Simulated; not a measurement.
# Nb4Ni4Au4, LDA +U: a self-consistent calculation at fixed positions

Program: an electronic-structure code (development build), plane waves with its own PAW datasets. The cell is a known structure type with other elements put in, at an estimated volume. It was generated, and needn't be a real material.

## Input

Lengths are in Å, energies in eV and positions fractional. Keys for the starting density, mixing and convergence are left out.

```yaml
crystal:
  lattice:
    - [6.314039, 0.0, 0.0]
    - [0.0, 3.77034, 0.0]
    - [0.0, 0.0, 7.220613]
  atoms:
    - { symbol: Nb, position: [0.01789, 0.25, 0.67656] }
    - { symbol: Nb, position: [0.48211, 0.75, 0.17656] }
    - { symbol: Nb, position: [0.51789, 0.25, 0.82344] }
    - { symbol: Nb, position: [0.98211, 0.75, 0.32344] }
    - { symbol: Ni, position: [0.15738, 0.25, 0.06922] }
    - { symbol: Ni, position: [0.34262, 0.75, 0.56922] }
    - { symbol: Ni, position: [0.65738, 0.25, 0.43078] }
    - { symbol: Ni, position: [0.84262, 0.75, 0.93078] }
    - { symbol: Au, position: [0.27997, 0.25, 0.38311] }
    - { symbol: Au, position: [0.22003, 0.75, 0.88311] }
    - { symbol: Au, position: [0.77997, 0.25, 0.11689] }
    - { symbol: Au, position: [0.72003, 0.75, 0.61689] }
kpoints:
  mp_grid: { grid: [3, 5, 3], shift: [0.0, 0.0, 0.5] }
magnetization:
  spin_polarized: false
scf:
  occupations: { method: fermi_dirac }
  lower_state_search: "off"
hamiltonian:
  pseudopotentials: { kind: paw }
  xc: lda
  hubbard:
    projectors: all-electron-ortho-atomic
    sites: [{ species: Au, l: d, u_eff: 4.66 }]
basis:
  ecutwfc: 420
```

## Result

- Free energy: -92317.7626 eV per cell, -7693.1469 eV per atom (its zero depends on the PAW datasets)
- Energy extrapolated to zero smearing: -92317.5579 eV per cell
- Valence electrons: 200
- k-points at the start of the run: 12
- Spin: not polarised

Electrons near each atom are the smooth valence density's integral over a sphere (radii in Å: Nb 1.40, Ni 1.38, Au 1.40). The spheres may overlap, only waves up to 11 Å⁻¹ are summed, and the values aren't ionic charges.

| Atom | Electrons |
|---|---|
| Nb 1 | 11.33 |
| Nb 2 | 11.33 |
| Nb 3 | 11.33 |
| Nb 4 | 11.33 |
| Ni 5 | 18.27 |
| Ni 6 | 18.27 |
| Ni 7 | 18.27 |
| Ni 8 | 18.27 |
| Au 9 | 18.55 |
| Au 10 | 18.55 |
| Au 11 | 18.55 |
| Au 12 | 18.55 |

Eigenvalues of the Hubbard occupation matrices (for one spin):

- Au 9 5d: 0.95 0.95 0.96 0.96 0.97
- Au 10 5d: 0.95 0.95 0.96 0.96 0.97
- Au 11 5d: 0.95 0.95 0.96 0.96 0.97
- Au 12 5d: 0.95 0.95 0.96 0.96 0.97

Long-wave Fourier components of the smooth valence density, as its integral over the cell times exp(-iG·r), in electrons:

| h k l | d, Å | Re | Im |
|---|---|---|---|
| 1 0 1 | 4.753 | 23.1 | 0.00 |
| 1 0 -1 | 4.753 | 23.1 | 0.00 |
| 0 0 2 | 3.610 | 24.0 | 0.00 |
| 0 1 1 | 3.342 | -31.4 | 0.00 |
| 0 1 -1 | 3.342 | 31.4 | 0.00 |
| 2 0 0 | 3.157 | -39.9 | 0.00 |
| 1 0 2 | 3.134 | 9.47 | 0.00 |
| 1 0 -2 | 3.134 | -9.47 | 0.00 |
| 1 1 1 | 2.954 | -6.02 | 0.00 |
| 1 1 -1 | 2.954 | -6.02 | 0.00 |
| 1 -1 1 | 2.954 | 6.02 | 0.00 |
| 1 -1 -1 | 2.954 | 6.02 | 0.00 |
| 2 0 1 | 2.893 | -4.40 | 0.00 |
| 2 0 -1 | 2.893 | 4.40 | 0.00 |

This state isn't known to be the ground state.
